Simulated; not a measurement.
# Be3Rb3F8, a composed functional: a self-consistent calculation at fixed positions

Program: an electronic-structure code (development build), plane waves with its own PAW datasets. The cell is a known structure type with other elements put in, then strained and with its atoms displaced. It was generated, and needn't be a real material.

## Input

Lengths are in Å, energies in eV and positions fractional. Keys for the starting density, mixing and convergence are left out.

```yaml
crystal:
  lattice:
    - [5.799975, 0.047258, 0.034391]
    - [-2.859061, 4.960334, -0.103567]
    - [0.044765, -0.129817, 7.545863]
  atoms:
    - { symbol: Be, position: [0.013678, 0.993003, 0.986845] }
    - { symbol: Rb, position: [0.998849, 0.995063, 0.491952] }
    - { symbol: Rb, position: [0.328459, 0.651902, 0.14976] }
    - { symbol: Rb, position: [0.693334, 0.369229, 0.841318] }
    - { symbol: Be, position: [0.360382, 0.673199, 0.75705] }
    - { symbol: Be, position: [0.64604, 0.33881, 0.26588] }
    - { symbol: F, position: [0.300752, 0.648075, 0.543197] }
    - { symbol: F, position: [0.642127, 0.316355, 0.467323] }
    - { symbol: F, position: [0.190809, 0.817424, 0.812135] }
    - { symbol: F, position: [0.21672, 0.402539, 0.820836] }
    - { symbol: F, position: [0.624432, 0.822853, 0.82238] }
    - { symbol: F, position: [0.787885, 0.178127, 0.187403] }
    - { symbol: F, position: [0.367248, 0.174802, 0.167084] }
    - { symbol: F, position: [0.807467, 0.631685, 0.161039] }
kpoints:
  mp_grid: { grid: [4, 4, 3], shift: [0.0, 0.0, 0.5] }
magnetization:
  spin_polarized: false
scf:
  occupations: { method: cold, width: 0.0326 }
  lower_state_search: "off"
hamiltonian:
  pseudopotentials: { kind: paw }
  xc: { exchange: r2scan, correlation: pbesol }
basis:
  ecutwfc: 500
```

## Result

- Free energy: -16641.4590 eV per cell, -1188.6756 eV per atom (its zero depends on the PAW datasets)
- Energy extrapolated to zero smearing: -16641.4581 eV per cell
- Valence electrons: 89
- k-points at the start of the run: 26
- Spin: not polarised

Electrons near each atom are the smooth valence density's integral over a sphere (radii in Å: Be 1.31, Rb 1.40, F 0.96). The spheres may overlap, only waves up to 11 Å⁻¹ are summed, and the values aren't ionic charges.

| Atom | Electrons |
|---|---|
| Be 1 | 1.05 |
| Rb 2 | 7.45 |
| Rb 3 | 7.50 |
| Rb 4 | 7.50 |
| Be 5 | 6.59 |
| Be 6 | 4.92 |
| F 7 | 6.77 |
| F 8 | 6.79 |
| F 9 | 6.79 |
| F 10 | 6.84 |
| F 11 | 6.85 |
| F 12 | 6.79 |
| F 13 | 6.79 |
| F 14 | 6.77 |

Long-wave Fourier components of the smooth valence density, as its integral over the cell times exp(-iG·r), in electrons:

| h k l | d, Å | Re | Im |
|---|---|---|---|
| 0 0 1 | 7.542 | 7.26 | 1.02 |
| 1 0 0 | 5.048 | -6.81 | -1.05 |
| 0 1 0 | 4.981 | -6.72 | 1.20 |
| 1 -1 0 | 4.976 | -5.71 | -0.84 |
| 0 1 -1 | 4.224 | 7.19 | 4.27 |
| 1 0 -1 | 4.209 | -11.7 | 0.78 |
| 1 -1 1 | 4.208 | -8.67 | -0.62 |
| 1 0 1 | 4.182 | 6.17 | 1.20 |
| 1 -1 -1 | 4.101 | 7.65 | 0.57 |
| 0 1 1 | 4.092 | -12.5 | -0.78 |
| 0 0 2 | 3.771 | -10.3 | -1.35 |
| 0 1 -2 | 3.058 | -1.01 | -1.40 |
| 1 -1 2 | 3.047 | 2.11 | -1.13 |
| 1 0 -2 | 3.031 | 3.89 | -0.55 |

This state isn't known to be the ground state.
